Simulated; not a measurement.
# Sb2Tl4Gd2S8, a composed functional: a self-consistent calculation at fixed positions

Program: an electronic-structure code (development build), plane waves with its own PAW datasets. The cell is a known structure type with other elements put in, then strained and with its atoms displaced. It was generated, and needn't be a real material.

## Input

Lengths are in Å, energies in eV and positions fractional. Keys for the starting density, mixing and convergence are left out.

```yaml
crystal:
  lattice:
    - [-0.033047, 8.133983, 0.020671]
    - [7.740449, -4.098081, 0.009231]
    - [2.191194, -0.02494, -6.424362]
  atoms:
    - { symbol: Sb, position: [0.638387, 0.004159, 0.746786] }
    - { symbol: Sb, position: [0.397857, 0.039133, 0.227734] }
    - { symbol: Tl, position: [0.619155, 0.498349, 0.770344] }
    - { symbol: Tl, position: [0.121029, 0.502859, 0.735044] }
    - { symbol: Tl, position: [0.37606, 0.515828, 0.226213] }
    - { symbol: Tl, position: [0.864112, 0.495409, 0.234177] }
    - { symbol: Gd, position: [0.11805, 0.004751, 0.73962] }
    - { symbol: Gd, position: [0.88623, 0.995502, 0.230732] }
    - { symbol: S, position: [0.219483, 0.208522, 0.998321] }
    - { symbol: S, position: [0.004118, 0.803639, 0.504475] }
    - { symbol: S, position: [0.771621, 0.788127, 0.038523] }
    - { symbol: S, position: [0.98443, 0.180081, 0.520202] }
    - { symbol: S, position: [0.439123, 0.18528, 0.56203] }
    - { symbol: S, position: [0.216218, 0.781338, 0.956757] }
    - { symbol: S, position: [0.566859, 0.784615, 0.458099] }
    - { symbol: S, position: [0.773604, 0.210013, 0.045032] }
kpoints:
  mp_grid: { grid: [3, 3, 3], shift: [0.0, 0.5, 0.0] }
magnetization:
  spin_polarized: false
scf:
  occupations: { method: fermi_dirac }
  lower_state_search: "off"
hamiltonian:
  pseudopotentials: { kind: paw }
  xc:
    exchange: { pbe: { weight: 1.0, kappa: 0.531, mu: 0.1942 } }
    correlation: lda
basis:
  ecutwfc: 420
```

## Result

- Free energy: -84995.1934 eV per cell, -5312.1996 eV per atom (its zero depends on the PAW datasets)
- Energy extrapolated to zero smearing: -84994.6584 eV per cell
- Valence electrons: 166
- k-points at the start of the run: 14
- Spin: not polarised

Electrons near each atom are the smooth valence density's integral over a sphere (radii in Å: Sb 1.40, Tl 1.40, Gd 1.40, S 1.32). The spheres may overlap, only waves up to 11 Å⁻¹ are summed, and the values aren't ionic charges.

| Atom | Electrons |
|---|---|
| Sb 1 | 12.79 |
| Sb 2 | 12.78 |
| Tl 3 | 11.20 |
| Tl 4 | 11.19 |
| Tl 5 | 11.19 |
| Tl 6 | 11.21 |
| Gd 7 | 16.21 |
| Gd 8 | 16.23 |
| S 9 | 5.39 |
| S 10 | 5.38 |
| S 11 | 5.47 |
| S 12 | 5.43 |
| S 13 | 5.38 |
| S 14 | 5.31 |
| S 15 | 5.30 |
| S 16 | 5.37 |

Long-wave Fourier components of the smooth valence density, as its integral over the cell times exp(-iG·r), in electrons:

| h k l | d, Å | Re | Im |
|---|---|---|---|
| 0 1 0 | 7.317 | 25.0 | -1.99 |
| 1 -1 0 | 7.128 | 11.8 | -0.47 |
| 1 0 0 | 7.091 | 8.43 | 2.99 |
| 0 0 1 | 6.430 | 5.50 | 0.41 |
| 0 1 1 | 5.847 | -1.91 | -0.09 |
| 1 -1 -1 | 5.208 | -5.70 | 0.64 |
| 1 0 1 | 5.167 | 7.71 | 3.34 |
| 1 0 -1 | 4.441 | -8.49 | -0.83 |
| 1 -1 1 | 4.434 | 3.08 | -2.00 |
| 0 1 -1 | 4.207 | -2.84 | -1.59 |
| 1 -2 0 | 4.194 | 9.76 | -3.96 |
| 1 1 0 | 4.172 | 2.82 | 3.08 |
| 1 -2 -1 | 4.069 | 0.37 | 6.56 |
| 2 -1 0 | 4.067 | -2.11 | 0.46 |

This state isn't known to be the ground state.
